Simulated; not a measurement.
# Ba2ZnN2, r2SCAN: a self-consistent calculation at fixed positions

Program: an electronic-structure code (development build), plane waves with its own PAW datasets. The cell matches entry 1005020 of the Crystallography Open Database, at 1.004 times its volume per atom.

## Input

Lengths are in Å, energies in eV and positions fractional. Keys for the starting density, mixing and convergence are left out.

```yaml
crystal:
  lattice:
    - [-2.07871191, 2.07871191, 6.53602698]
    - [2.07871191, -2.07871191, 6.53602698]
    - [2.07871191, 2.07871191, -6.53602698]
  atoms:
    - { symbol: Ba, position: [0.3443, 0.3443, 0.0] }
    - { symbol: Ba, position: [0.6557, 0.6557, 0.0] }
    - { symbol: Zn, position: [0.0, 0.0, 0.0] }
    - { symbol: "N", position: [0.1411, 0.1411, 0.0] }
    - { symbol: "N", position: [0.8589, 0.8589, 0.0] }
kpoints:
  mp_grid: { grid: [5, 5, 6], shift: [0.5, 0.5, 0.5] }
magnetization:
  spin_polarized: false
scf:
  occupations: { method: fermi_dirac }
  lower_state_search: "off"
hamiltonian:
  pseudopotentials: { kind: paw }
  xc: r2scan
basis:
  ecutwfc: 500
```

## Result

- Free energy: -16027.2698 eV per cell, -3205.4540 eV per atom (its zero depends on the PAW datasets)
- Energy extrapolated to zero smearing: -16027.2685 eV per cell
- Valence electrons: 42
- k-points at the start of the run: 45
- Spin: not polarised

Electrons near each atom are the smooth valence density's integral over a sphere (radii in Å: Ba 1.40, Zn 1.40, N 1.02). The spheres may overlap, only waves up to 11 Å⁻¹ are summed, and the values aren't ionic charges.

| Atom | Electrons |
|---|---|
| Ba 1 | 7.39 |
| Ba 2 | 7.39 |
| Zn 3 | 11.94 |
| N 4 | 4.75 |
| N 5 | 4.75 |

Long-wave Fourier components of the smooth valence density, as its integral over the cell times exp(-iG·r), in electrons:

| h k l | d, Å | Re | Im |
|---|---|---|---|
| 1 1 -1 | 6.536 | 3.16 | 0.00 |
| 0 1 0 | 3.962 | 9.22 | 0.00 |
| 0 1 -1 | 3.962 | 9.22 | 0.00 |
| 1 0 0 | 3.962 | 9.22 | 0.00 |
| 1 0 -1 | 3.962 | 9.22 | 0.00 |
| 2 2 -2 | 3.268 | -4.25 | 0.00 |
| 1 2 -2 | 3.008 | 8.91 | 0.00 |
| 1 2 -1 | 3.008 | 8.91 | 0.00 |
| 2 1 -2 | 3.008 | 8.91 | 0.00 |
| 2 1 -1 | 3.008 | 8.91 | 0.00 |
| 0 0 1 | 2.940 | 21.8 | 0.00 |
| 1 -1 0 | 2.940 | 21.8 | 0.00 |
| 0 2 -1 | 2.681 | 4.48 | 0.00 |
| 1 1 0 | 2.681 | 4.48 | 0.00 |

This state isn't known to be the ground state.
